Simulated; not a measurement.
# P2DyNi2, PBE +U: a self-consistent calculation at fixed positions

Program: an electronic-structure code (development build), plane waves with its own PAW datasets. The cell is a known structure type with other elements put in, then strained and with its atoms displaced. It was generated, and needn't be a real material.

## Input

Lengths are in Å, energies in eV and positions fractional. Keys for the starting density, mixing and convergence are left out.

```yaml
crystal:
  lattice:
    - [0.00675, 3.911676, -0.004723]
    - [3.943523, 0.00675, 0.000945]
    - [1.974001, 1.96489, -4.648744]
  atoms:
    - { symbol: P, position: [0.359676, 0.38739, 0.229418] }
    - { symbol: P, position: [0.649138, 0.631496, 0.737877] }
    - { symbol: Dy, position: [0.966255, 0.020447, 0.971762], spin: 5.0 }
    - { symbol: Ni, position: [0.778734, 0.264837, 0.469093], spin: 2.0 }
    - { symbol: Ni, position: [0.223116, 0.742291, 0.52345], spin: 2.0 }
kpoints:
  mp_grid: { grid: [5, 5, 4], shift: [0.5, 0.0, 0.5] }
magnetization:
  spin_polarized: true
scf:
  occupations: { method: cold, width: 0.0218 }
hamiltonian:
  pseudopotentials: { kind: paw }
  xc: pbe
  hubbard:
    projectors: all-electron-ortho-atomic
    sites: [{ species: Ni, l: d, u_eff: 4.87 }]
basis:
  ecutwfc: 420
```

## Result

- Free energy: -23796.2978 eV per cell, -4759.2596 eV per atom (its zero depends on the PAW datasets)
- Energy extrapolated to zero smearing: -23796.2982 eV per cell
- Valence electrons: 66
- k-points at the start of the run: 50
- Spin: collinear
- Total spin moment of the cell: about 4.8 μB

Electrons near each atom are the smooth valence density's integral over a sphere (radii in Å: P 1.39, Dy 1.40, Ni 1.38). The spheres may overlap, only waves up to 11 Å⁻¹ are summed, and the values aren't ionic charges. The spin moments are the program's own, from other spheres that don't overlap.

| Atom | Electrons | Spin moment, μB |
|---|---|---|
| P 1 | 5.00 | 0.00 |
| P 2 | 5.16 | 0.00 |
| Dy 3 | 17.91 | 4.67 |
| Ni 4 | 18.24 | 0.02 |
| Ni 5 | 18.27 | 0.03 |

Long-wave Fourier components of the smooth valence density, as its integral over the cell times exp(-iG·r), in electrons:

| h k l | d, Å | Re | Im |
|---|---|---|---|
| 0 0 1 | 4.647 | -15.5 | 2.12 |
| 0 1 0 | 3.631 | 8.41 | -1.57 |
| 0 1 1 | 3.630 | 7.68 | 0.54 |
| 1 0 1 | 3.608 | 9.02 | 5.12 |
| 1 0 0 | 3.602 | 16.0 | 3.06 |
| 1 1 1 | 2.782 | -12.0 | 3.24 |
| 1 -1 0 | 2.772 | -12.2 | 3.62 |
| 0 1 -1 | 2.437 | 17.3 | -3.67 |
| 0 1 2 | 2.436 | 18.2 | 2.73 |
| 1 0 2 | 2.431 | 5.92 | 5.71 |
| 1 0 -1 | 2.426 | 3.73 | 0.41 |
| 1 1 2 | 2.388 | 33.7 | 4.88 |
| 1 1 0 | 2.385 | 33.5 | 0.23 |
| 1 -1 1 | 2.383 | 33.3 | 6.12 |

This state isn't known to be the ground state. An open f shell has many self-consistent states, and a run often ends in a higher one.
